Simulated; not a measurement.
# Br6Ir2, a composed functional: a self-consistent calculation at fixed positions

Program: an electronic-structure code (development build), plane waves with its own PAW datasets. The cell is strained, with displaced atoms. It was generated, and needn't be a real material.

## Input

Lengths are in Å, energies in eV and positions fractional. Keys for the starting density, mixing and convergence are left out.

```yaml
crystal:
  lattice:
    - [6.400904, 0.036268, -0.084327]
    - [3.168847, -5.467205, -0.159601]
    - [2.145629, -0.116759, -6.227846]
  atoms:
    - { symbol: Br, position: [0.413351, 0.657692, 0.229376] }
    - { symbol: Br, position: [0.91138, 0.668858, 0.792394] }
    - { symbol: Br, position: [0.587897, 0.342925, 0.773694] }
    - { symbol: Br, position: [0.08651, 0.376941, 0.236715] }
    - { symbol: Ir, position: [0.185028, 0.657749, 0.002846] }
    - { symbol: Ir, position: [0.851117, 0.334109, 0.985068] }
    - { symbol: Br, position: [0.26375, 0.989094, 0.778284] }
    - { symbol: Br, position: [0.766624, 0.979111, 0.229719] }
kpoints:
  mp_grid: { grid: [4, 4, 3], shift: [0.0, 0.5, 0.5] }
magnetization:
  spin_polarized: true
scf:
  occupations: { method: methfessel_paxton, width: 0.1702 }
hamiltonian:
  pseudopotentials: { kind: paw }
  xc:
    exchange: { pbe: { weight: 1.0, kappa: 1.01, mu: 0.1499 } }
    correlation: { pbe: 1.0 }
basis:
  ecutwfc: 420
```

## Result

- Free energy: -40136.8928 eV per cell, -5017.1116 eV per atom (its zero depends on the PAW datasets)
- Energy extrapolated to zero smearing: -40136.8928 eV per cell
- Valence electrons: 76
- k-points at the start of the run: 24
- Spin: collinear, with every site's spin moment under 0.01 μB

Electrons near each atom are the smooth valence density's integral over a sphere (radii in Å: Br 1.40, Ir 1.40). The spheres may overlap, only waves up to 11 Å⁻¹ are summed, and the values aren't ionic charges.

| Atom | Electrons |
|---|---|
| Br 1 | 6.11 |
| Br 2 | 6.20 |
| Br 3 | 6.11 |
| Br 4 | 6.22 |
| Ir 5 | 16.14 |
| Ir 6 | 15.83 |
| Br 7 | 6.12 |
| Br 8 | 6.04 |

Long-wave Fourier components of the smooth valence density, as the integral over the cell of the density times exp(-iG·r), in electrons:

| h k l | d, Å | Re | Im |
|---|---|---|---|
| 0 0 1 | 6.195 | 34.7 | 0.84 |
| 0 1 0 | 5.481 | -16.6 | 1.62 |
| 1 0 0 | 5.335 | 14.0 | -1.51 |
| 1 1 0 | 5.224 | 12.7 | 0.10 |
| 1 1 1 | 4.806 | 15.9 | 0.28 |
| 1 0 1 | 4.752 | 11.8 | -1.66 |
| 0 1 1 | 4.194 | -11.3 | 1.05 |
| 0 1 -1 | 4.021 | -14.9 | -0.04 |
| 1 0 -1 | 3.578 | 12.8 | -0.92 |
| 1 1 -1 | 3.490 | 7.53 | -1.45 |
| 2 1 1 | 3.162 | 18.1 | -3.27 |
| 1 -1 0 | 3.159 | -20.8 | 2.70 |
| 1 1 2 | 3.130 | 11.9 | -1.45 |
| 0 0 2 | 3.097 | 3.49 | 2.93 |

This state isn't known to be the ground state.
